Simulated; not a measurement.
# Si2As2Ta2, PBE: a self-consistent calculation at fixed positions

Program: an electronic-structure code (development build), plane waves with its own PAW datasets. The cell is strained, with displaced atoms. It was generated, and needn't be a real material.

## Input

Lengths are in Å, energies in eV and positions fractional. Keys for the starting density, mixing and convergence are left out.

```yaml
crystal:
  lattice:
    - [3.421476, -0.011837, 0.000736]
    - [-0.011837, 3.449245, 0.048287]
    - [0.001652, 0.10843, 7.750571]
  atoms:
    - { symbol: Si, position: [0.026165, 0.037529, 0.024377] }
    - { symbol: Si, position: [0.557575, 0.532738, 0.046308] }
    - { symbol: As, position: [0.504598, 0.989419, 0.667372] }
    - { symbol: As, position: [0.922222, 0.444865, 0.407403] }
    - { symbol: Ta, position: [0.528796, 0.03767, 0.232613] }
    - { symbol: Ta, position: [0.973592, 0.446008, 0.745879] }
kpoints:
  mp_grid: { grid: [5, 5, 3], shift: [0.5, 0.0, 0.0] }
magnetization:
  spin_polarized: false
scf:
  occupations: { method: fermi_dirac }
  lower_state_search: "off"
hamiltonian:
  pseudopotentials: { kind: paw }
  xc: pbe
basis:
  ecutwfc: 420
```

## Result

- Free energy: -30846.9308 eV per cell, -5141.1551 eV per atom (its zero depends on the PAW datasets)
- Energy extrapolated to zero smearing: -30846.9037 eV per cell
- Valence electrons: 64
- k-points at the start of the run: 38
- Spin: not polarised

Electrons near each atom are the smooth valence density's integral over a sphere (radii in Å: Si 1.40, As 1.40, Ta 1.40). The spheres may overlap, only waves up to 11 Å⁻¹ are summed, and the values aren't ionic charges.

| Atom | Electrons |
|---|---|
| Si 1 | 4.27 |
| Si 2 | 4.40 |
| As 3 | 14.58 |
| As 4 | 14.30 |
| Ta 5 | 12.05 |
| Ta 6 | 11.63 |

Long-wave Fourier components of the smooth valence density, as its integral over the cell times exp(-iG·r), in electrons:

| h k l | d, Å | Re | Im |
|---|---|---|---|
| 0 0 1 | 7.748 | -11.1 | 3.00 |
| 0 0 2 | 3.874 | -14.6 | -3.36 |
| 0 1 0 | 3.448 | 0.91 | -7.51 |
| 1 0 0 | 3.421 | -1.23 | 8.45 |
| 0 1 1 | 3.184 | 2.24 | 3.48 |
| 1 0 1 | 3.131 | -0.76 | -3.98 |
| 1 0 -1 | 3.129 | -6.01 | -3.68 |
| 0 1 -1 | 3.118 | 5.80 | 1.16 |
| 0 1 2 | 2.612 | -4.97 | -14.9 |
| 0 0 3 | 2.583 | 10.1 | -10.1 |
| 1 0 2 | 2.565 | 4.42 | 15.9 |
| 1 0 -2 | 2.564 | 11.0 | -16.4 |
| 0 1 -2 | 2.541 | -10.8 | 17.6 |
| 1 -1 0 | 2.437 | -25.9 | 0.15 |

This state isn't known to be the ground state.
